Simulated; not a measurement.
# PBO4, r2SCAN: a self-consistent calculation at fixed positions

Program: an electronic-structure code (development build), plane waves with its own PAW datasets. The cell matches entry 1010299 of the Crystallography Open Database, at 1.018 times its volume per atom.

## Input

Lengths are in Å, energies in eV and positions fractional. Keys for the starting density, mixing and convergence are left out.

```yaml
crystal:
  lattice:
    - [0.0, 4.357116, 0.0]
    - [4.357116, 0.0, 0.0]
    - [2.178558, 2.178558, -3.339249]
  atoms:
    - { symbol: P, position: [0.0, 0.0, 0.0] }
    - { symbol: B, position: [0.75, 0.25, 0.5] }
    - { symbol: O, position: [0.391, 0.269, 0.738] }
    - { symbol: O, position: [0.731, 0.129, 0.262] }
    - { symbol: O, position: [0.871, 0.993, 0.738] }
    - { symbol: O, position: [0.007, 0.609, 0.262] }
kpoints:
  mp_grid: { grid: [5, 5, 5], shift: [0.0, 0.0, 0.0] }
magnetization:
  spin_polarized: false
scf:
  occupations: { method: fermi_dirac }
  lower_state_search: "off"
hamiltonian:
  pseudopotentials: { kind: paw }
  xc: r2scan
basis:
  ecutwfc: 500
```

## Result

- Free energy: -3194.4518 eV per cell, -532.4086 eV per atom (its zero depends on the PAW datasets)
- Energy extrapolated to zero smearing: -3194.4518 eV per cell
- Valence electrons: 32
- k-points at the start of the run: 21
- Spin: not polarised

Electrons near each atom are the smooth valence density's integral over a sphere (radii in Å: P 1.39, B 1.15, O 0.95). The spheres may overlap, only waves up to 11 Å⁻¹ are summed, and the values aren't ionic charges.

| Atom | Electrons |
|---|---|
| P 1 | 9.37 |
| B 2 | 5.29 |
| O 3 | 6.06 |
| O 4 | 6.06 |
| O 5 | 6.06 |
| O 6 | 6.06 |

Long-wave Fourier components of the smooth valence density, as its integral over the cell times exp(-iG·r), in electrons:

| h k l | d, Å | Re | Im |
|---|---|---|---|
| 0 1 0 | 3.649 | 6.00 | -6.58 |
| 0 1 1 | 3.649 | 6.00 | 6.58 |
| 1 0 0 | 3.649 | 6.00 | 6.58 |
| 1 0 1 | 3.649 | 6.00 | -6.58 |
| 0 0 1 | 3.339 | -0.89 | 0.00 |
| 1 1 1 | 3.081 | -0.32 | 0.00 |
| 1 -1 0 | 3.081 | -0.32 | 0.00 |
| 1 1 0 | 2.264 | 1.28 | 10.9 |
| 1 1 2 | 2.264 | 1.28 | -10.9 |
| 1 -1 1 | 2.264 | 1.28 | 10.9 |
| 1 -1 -1 | 2.264 | 1.28 | -10.9 |
| 0 2 1 | 2.179 | -6.76 | 0.00 |
| 2 0 1 | 2.179 | -6.76 | 0.00 |
| 0 1 2 | 1.982 | -2.53 | 2.33 |

This state isn't known to be the ground state.
